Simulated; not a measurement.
# Th6Ge4, PBE: a self-consistent calculation at fixed positions

Program: an electronic-structure code (development build), plane waves with its own PAW datasets. The cell matches entry 1539178 of the Crystallography Open Database, at 1.025 times its volume per atom.

## Input

Lengths are in Å, energies in eV and positions fractional. Keys for the starting density, mixing and convergence are left out.

```yaml
crystal:
  lattice:
    - [8.016694, 0.0, 0.0]
    - [0.0, 8.016694, 0.0]
    - [0.0, 0.0, 4.228652]
  atoms:
    - { symbol: Th, position: [0.0, 0.0, 0.0] }
    - { symbol: Th, position: [0.5, 0.5, 0.0] }
    - { symbol: Th, position: [0.18, 0.68, 0.5] }
    - { symbol: Th, position: [0.32, 0.18, 0.5] }
    - { symbol: Th, position: [0.82, 0.32, 0.5] }
    - { symbol: Th, position: [0.68, 0.82, 0.5] }
    - { symbol: Ge, position: [0.39, 0.89, 0.0] }
    - { symbol: Ge, position: [0.11, 0.39, 0.0] }
    - { symbol: Ge, position: [0.61, 0.11, 0.0] }
    - { symbol: Ge, position: [0.89, 0.61, 0.0] }
kpoints:
  mp_grid: { grid: [3, 3, 4], shift: [0.5, 0.5, 0.0] }
magnetization:
  spin_polarized: false
scf:
  occupations: { method: gaussian, width: 0.1838 }
  lower_state_search: "off"
hamiltonian:
  pseudopotentials: { kind: paw }
  xc: pbe
basis:
  ecutwfc: 420
```

## Result

- Free energy: -96588.6175 eV per cell, -9658.8618 eV per atom (its zero depends on the PAW datasets)
- Energy extrapolated to zero smearing: -96588.5204 eV per cell
- Valence electrons: 128
- k-points at the start of the run: 9
- Spin: not polarised

Electrons near each atom are the smooth valence density's integral over a sphere (radii in Å: Th 1.40, Ge 1.40). The spheres may overlap, only waves up to 11 Å⁻¹ are summed, and the values aren't ionic charges.

| Atom | Electrons |
|---|---|
| Th 1 | 8.60 |
| Th 2 | 8.60 |
| Th 3 | 8.53 |
| Th 4 | 8.53 |
| Th 5 | 8.53 |
| Th 6 | 8.53 |
| Ge 7 | 13.11 |
| Ge 8 | 13.11 |
| Ge 9 | 13.11 |
| Ge 10 | 13.11 |

Long-wave Fourier components of the smooth valence density, as its integral over the cell times exp(-iG·r), in electrons:

| h k l | d, Å | Re | Im |
|---|---|---|---|
| 1 1 0 | 5.669 | -18.7 | 0.00 |
| 1 -1 0 | 5.669 | -18.7 | 0.00 |
| 0 0 1 | 4.229 | 32.7 | 0.00 |
| 0 2 0 | 4.008 | 5.03 | 0.00 |
| 2 0 0 | 4.008 | 5.03 | 0.00 |
| 1 2 0 | 3.585 | 12.3 | 0.00 |
| 1 -2 0 | 3.585 | -12.3 | 0.00 |
| 2 1 0 | 3.585 | -12.3 | 0.00 |
| 2 -1 0 | 3.585 | 12.3 | 0.00 |
| 1 1 1 | 3.389 | -11.7 | 0.00 |
| 1 1 -1 | 3.389 | -11.7 | 0.00 |
| 1 -1 1 | 3.389 | -11.7 | 0.00 |
| 1 -1 -1 | 3.389 | -11.7 | 0.00 |
| 0 2 1 | 2.909 | 23.0 | 0.00 |

This state isn't known to be the ground state.
